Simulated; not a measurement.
# Sc4Lu4Ge4, r2SCAN: a self-consistent calculation at fixed positions

Program: an electronic-structure code (development build), plane waves with its own PAW datasets. The cell is a known structure type with other elements put in, at an estimated volume. It was generated, and needn't be a real material.

## Input

Lengths are in Å, energies in eV and positions fractional. Keys for the starting density, mixing and convergence are left out.

```yaml
crystal:
  lattice:
    - [6.902288, 0.0, 0.0]
    - [0.0, 4.340662, 0.0]
    - [0.0, 0.0, 7.793872]
  atoms:
    - { symbol: Sc, position: [0.338, 0.25, 0.43821] }
    - { symbol: Sc, position: [0.162, 0.75, 0.93821] }
    - { symbol: Sc, position: [0.838, 0.25, 0.06179] }
    - { symbol: Sc, position: [0.662, 0.75, 0.56179] }
    - { symbol: Lu, position: [0.9902, 0.25, 0.6899] }
    - { symbol: Lu, position: [0.5098, 0.75, 0.1899] }
    - { symbol: Lu, position: [0.4902, 0.25, 0.8101] }
    - { symbol: Lu, position: [0.0098, 0.75, 0.3101] }
    - { symbol: Ge, position: [0.2118, 0.25, 0.1152] }
    - { symbol: Ge, position: [0.2882, 0.75, 0.6152] }
    - { symbol: Ge, position: [0.7118, 0.25, 0.3848] }
    - { symbol: Ge, position: [0.7882, 0.75, 0.8848] }
kpoints:
  mp_grid: { grid: [3, 4, 3], shift: [0.5, 0.0, 0.0] }
magnetization:
  spin_polarized: false
scf:
  occupations: { method: fermi_dirac }
  lower_state_search: "off"
hamiltonian:
  pseudopotentials: { kind: paw }
  xc: r2scan
basis:
  ecutwfc: 500
```

## Result

- Free energy: -84755.0362 eV per cell, -7062.9197 eV per atom (its zero depends on the PAW datasets)
- Energy extrapolated to zero smearing: -84754.8439 eV per cell
- Valence electrons: 200
- k-points at the start of the run: 12
- Spin: not polarised

Electrons near each atom are the smooth valence density's integral over a sphere (radii in Å: Sc 1.40, Lu 1.40, Ge 1.40). The spheres may overlap, only waves up to 11 Å⁻¹ are summed, and the values aren't ionic charges.

| Atom | Electrons |
|---|---|
| Sc 1 | 9.89 |
| Sc 2 | 9.89 |
| Sc 3 | 9.89 |
| Sc 4 | 9.89 |
| Lu 5 | 22.97 |
| Lu 6 | 22.97 |
| Lu 7 | 22.97 |
| Lu 8 | 22.97 |
| Ge 9 | 13.37 |
| Ge 10 | 13.37 |
| Ge 11 | 13.37 |
| Ge 12 | 13.37 |

Long-wave Fourier components of the smooth valence density, as its integral over the cell times exp(-iG·r), in electrons:

| h k l | d, Å | Re | Im |
|---|---|---|---|
| 1 0 1 | 5.167 | -5.79 | 0.00 |
| 1 0 -1 | 5.167 | -5.79 | 0.00 |
| 0 0 2 | 3.897 | -29.4 | 0.00 |
| 0 1 1 | 3.792 | 31.4 | 0.00 |
| 0 1 -1 | 3.792 | -31.4 | 0.00 |
| 2 0 0 | 3.451 | 23.7 | 0.00 |
| 1 0 2 | 3.393 | -20.6 | 0.00 |
| 1 0 -2 | 3.393 | 20.6 | 0.00 |
| 1 1 1 | 3.324 | -10.0 | 0.00 |
| 1 1 -1 | 3.324 | -10.0 | 0.00 |
| 1 -1 1 | 3.324 | 10.0 | 0.00 |
| 1 -1 -1 | 3.324 | 10.0 | 0.00 |
| 2 0 1 | 3.156 | -11.5 | 0.00 |
| 2 0 -1 | 3.156 | 11.5 | 0.00 |

This state isn't known to be the ground state.
